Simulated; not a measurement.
# Ir2B2Os, r2SCAN: a self-consistent calculation at fixed positions

Program: an electronic-structure code (development build), plane waves with its own PAW datasets. The cell is a known structure type with other elements put in, at an estimated volume. It was generated, and needn't be a real material.

## Input

Lengths are in Å, energies in eV and positions fractional. Keys for the starting density, mixing and convergence are left out.

```yaml
crystal:
  lattice:
    - [0.0, 3.451646, 0.0]
    - [3.451646, 0.0, 0.0]
    - [1.725823, 1.725823, -5.002914]
  atoms:
    - { symbol: Ir, position: [0.75, 0.25, 0.5] }
    - { symbol: Ir, position: [0.25, 0.75, 0.5] }
    - { symbol: B, position: [0.375, 0.375, 0.25] }
    - { symbol: B, position: [0.625, 0.625, 0.75] }
    - { symbol: Os, position: [0.0, 0.0, 0.0] }
kpoints:
  mp_grid: { grid: [6, 6, 4], shift: [0.0, 0.0, 0.5] }
magnetization:
  spin_polarized: false
scf:
  occupations: { method: fermi_dirac, width: 0.0128 }
  lower_state_search: "off"
hamiltonian:
  pseudopotentials: { kind: paw }
  xc: r2scan
basis:
  ecutwfc: 500
```

## Result

- Free energy: -35603.7322 eV per cell, -7120.7464 eV per atom (its zero depends on the PAW datasets)
- Energy extrapolated to zero smearing: -35603.7311 eV per cell
- Valence electrons: 56
- k-points at the start of the run: 42
- Spin: not polarised

Electrons near each atom are the smooth valence density's integral over a sphere (radii in Å: Ir 1.40, B 1.15, Os 1.40). The spheres may overlap, only waves up to 11 Å⁻¹ are summed, and the values aren't ionic charges.

| Atom | Electrons |
|---|---|
| Ir 1 | 17.00 |
| Ir 2 | 17.00 |
| B 3 | 3.11 |
| B 4 | 3.11 |
| Os 5 | 14.44 |

Long-wave Fourier components of the smooth valence density, as its integral over the cell times exp(-iG·r), in electrons:

| h k l | d, Å | Re | Im |
|---|---|---|---|
| 0 0 1 | 5.003 | -14.9 | 0.00 |
| 0 1 0 | 3.263 | 7.72 | 0.00 |
| 0 1 1 | 3.263 | 7.71 | 0.00 |
| 1 0 0 | 3.263 | 7.72 | 0.00 |
| 1 0 1 | 3.263 | 7.71 | 0.00 |
| 0 0 2 | 2.502 | 21.6 | 0.00 |
| 1 1 1 | 2.441 | -6.96 | 0.00 |
| 1 -1 0 | 2.441 | -6.96 | 0.00 |
| 0 1 2 | 2.398 | 8.22 | 0.00 |
| 0 1 -1 | 2.398 | 8.22 | 0.00 |
| 1 0 2 | 2.398 | 8.22 | 0.00 |
| 1 0 -1 | 2.398 | 8.22 | 0.00 |
| 1 1 0 | 2.194 | 19.3 | 0.00 |
| 1 1 2 | 2.194 | 19.3 | 0.00 |

This state isn't known to be the ground state.
